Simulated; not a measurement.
# Dy2As4Rb2, PBE +U: a self-consistent calculation at fixed positions

Program: an electronic-structure code (development build), plane waves with its own PAW datasets. The cell is a known structure type with other elements put in, at an estimated volume. It was generated, and needn't be a real material.

## Input

Lengths are in Å, energies in eV and positions fractional. Keys for the starting density, mixing and convergence are left out.

```yaml
crystal:
  lattice:
    - [0.0, 7.09276682, 0.0]
    - [4.0950135, 0.0, 0.0]
    - [0.0, -2.36425561, 7.69411789]
  atoms:
    - { symbol: Dy, position: [0.0, 0.5, 0.5], spin: 5.0 }
    - { symbol: Dy, position: [0.5, 0.0, 0.5], spin: -5.0 }
    - { symbol: As, position: [0.2312, 0.0, 0.6936] }
    - { symbol: As, position: [0.7312, 0.5, 0.6936] }
    - { symbol: As, position: [0.2688, 0.5, 0.3064] }
    - { symbol: As, position: [0.7688, 0.0, 0.3064] }
    - { symbol: Rb, position: [0.0, 0.0, 0.0] }
    - { symbol: Rb, position: [0.5, 0.5, 0.0] }
kpoints:
  mp_grid: { grid: [3, 5, 3], shift: [0.0, 0.0, 0.5] }
magnetization:
  spin_polarized: true
scf:
  occupations: { method: fermi_dirac }
hamiltonian:
  pseudopotentials: { kind: paw }
  xc: pbe
  hubbard:
    projectors: all-electron-ortho-atomic
    sites: [{ species: Dy, l: f, u_eff: 6.39 }]
basis:
  ecutwfc: 420
```

## Result

- Free energy: -47173.0099 eV per cell, -5896.6262 eV per atom (its zero depends on the PAW datasets)
- Energy extrapolated to zero smearing: -47172.9033 eV per cell
- Valence electrons: 118
- k-points at the start of the run: 15
- Spin: collinear
- Total spin moment of the cell: about 0.0 μB

Electrons near each atom are the smooth valence density's integral over a sphere (radii in Å: Dy 1.40, As 1.40, Rb 1.40). The spheres may overlap, only waves up to 11 Å⁻¹ are summed, and the values aren't ionic charges. The spin moments are the program's own, from other spheres that don't overlap.

| Atom | Electrons | Spin moment, μB |
|---|---|---|
| Dy 1 | 17.85 | 5.03 |
| Dy 2 | 17.85 | -5.03 |
| As 3 | 14.06 | -0.02 |
| As 4 | 14.06 | 0.02 |
| As 5 | 14.06 | 0.02 |
| As 6 | 14.06 | -0.02 |
| Rb 7 | 7.51 | 0.00 |
| Rb 8 | 7.51 | 0.00 |

Long-wave Fourier components of the smooth valence density, as its integral over the cell times exp(-iG·r), in electrons:

| h k l | d, Å | Re | Im |
|---|---|---|---|
| 0 0 1 | 7.694 | -40.5 | 0.00 |
| 0 0 2 | 3.847 | 4.44 | 0.00 |
| 1 1 0 | 3.505 | -12.4 | 0.00 |
| 1 -1 0 | 3.505 | -12.4 | 0.00 |
| 2 0 -1 | 3.505 | -12.4 | 0.00 |
| 1 1 -1 | 3.390 | -5.53 | 0.00 |
| 1 -1 -1 | 3.390 | -5.53 | 0.00 |
| 2 0 0 | 3.390 | -5.54 | 0.00 |
| 1 1 1 | 3.021 | 69.5 | 0.00 |
| 1 -1 1 | 3.021 | 69.5 | 0.00 |
| 2 0 -2 | 3.021 | 69.5 | 0.00 |
| 1 1 -2 | 2.812 | 5.33 | 0.00 |
| 1 -1 -2 | 2.812 | 5.33 | 0.00 |
| 2 0 1 | 2.812 | 5.33 | 0.00 |

This state isn't known to be the ground state. An open f shell has many self-consistent states, and a run often ends in a higher one.
